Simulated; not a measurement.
# Ba3V2O8, PBEsol +U: a self-consistent calculation at fixed positions

Program: an electronic-structure code (development build), plane waves with its own PAW datasets. The cell is strained, with displaced atoms. It was generated, and needn't be a real material.

## Input

Lengths are in Å, energies in eV and positions fractional. Keys for the starting density, mixing and convergence are left out.

```yaml
crystal:
  lattice:
    - [3.0537825, 1.78705825, 7.40334148]
    - [-2.77711947, 1.65539575, 7.32161012]
    - [0.02430844, -3.40697592, 7.35413219]
  atoms:
    - { symbol: Ba, position: [0.01058024, 0.98522578, 0.9971599] }
    - { symbol: Ba, position: [0.77345106, 0.80137063, 0.79490049] }
    - { symbol: Ba, position: [0.20391749, 0.20314302, 0.21537413] }
    - { symbol: V, position: [0.61515488, 0.59588154, 0.55757362] }
    - { symbol: V, position: [0.40722146, 0.41055762, 0.40254171] }
    - { symbol: O, position: [0.65485723, 0.68649907, 0.65496719] }
    - { symbol: O, position: [0.33802855, 0.32828387, 0.34718018] }
    - { symbol: O, position: [0.72583806, 0.22946272, 0.73208997] }
    - { symbol: O, position: [0.72058482, 0.71268855, 0.2580005] }
    - { symbol: O, position: [0.26988356, 0.70726567, 0.71813359] }
    - { symbol: O, position: [0.27323462, 0.74093338, 0.28179062] }
    - { symbol: O, position: [0.73747796, 0.30253052, 0.26145593] }
    - { symbol: O, position: [0.25245292, 0.28329482, 0.76309627] }
kpoints:
  mp_grid: { grid: [4, 4, 4], shift: [0.0, 0.5, 0.5] }
magnetization:
  spin_polarized: false
scf:
  occupations: { method: fermi_dirac }
  lower_state_search: "off"
hamiltonian:
  pseudopotentials: { kind: paw }
  xc: pbesol
  hubbard:
    projectors: all-electron-ortho-atomic
    sites: [{ species: V, l: d, u: 3.07, j: 0.52 }]
basis:
  ecutwfc: 420
```

## Result

- Free energy: -27854.4172 eV per cell, -2142.6475 eV per atom (its zero depends on the PAW datasets)
- Energy extrapolated to zero smearing: -27854.4172 eV per cell
- Valence electrons: 104
- k-points at the start of the run: 32
- Spin: not polarised

Electrons near each atom are the smooth valence density's integral over a sphere (radii in Å: Ba 1.40, V 1.40, O 0.95). The spheres may overlap, only waves up to 11 Å⁻¹ are summed, and the values aren't ionic charges.

| Atom | Electrons |
|---|---|
| Ba 1 | 7.30 |
| Ba 2 | 7.33 |
| Ba 3 | 7.31 |
| V 4 | 15.50 |
| V 5 | 15.93 |
| O 6 | 5.68 |
| O 7 | 5.90 |
| O 8 | 5.64 |
| O 9 | 5.94 |
| O 10 | 5.64 |
| O 11 | 5.79 |
| O 12 | 5.70 |
| O 13 | 5.63 |

Eigenvalues of the Hubbard occupation matrices (for one spin):

- V 4 3d: 0.29 0.31 0.36 0.36 0.39
- V 5 3d: 0.30 0.31 0.35 0.37 0.39

Long-wave Fourier components of the smooth valence density, as its integral over the cell times exp(-iG·r), in electrons:

| h k l | d, Å | Re | Im |
|---|---|---|---|
| 1 1 1 | 7.357 | 0.33 | -0.62 |
| 1 0 0 | 5.057 | -17.5 | 0.71 |
| 0 0 1 | 4.989 | -18.3 | -2.08 |
| 0 1 0 | 4.825 | -17.4 | 1.10 |
| 1 1 0 | 4.652 | 7.87 | -1.44 |
| 0 1 1 | 4.632 | 11.6 | 2.04 |
| 1 0 1 | 4.570 | 11.1 | 0.73 |
| 2 1 1 | 3.820 | -17.6 | -0.74 |
| 1 1 2 | 3.751 | -15.9 | -2.44 |
| 2 2 2 | 3.679 | -26.7 | -2.87 |
| 1 2 1 | 3.652 | -15.6 | 2.14 |
| 2 2 1 | 3.348 | 20.8 | 0.57 |
| 2 1 2 | 3.338 | 23.5 | 1.62 |
| 1 2 2 | 3.314 | 20.4 | 2.91 |

This state isn't known to be the ground state.
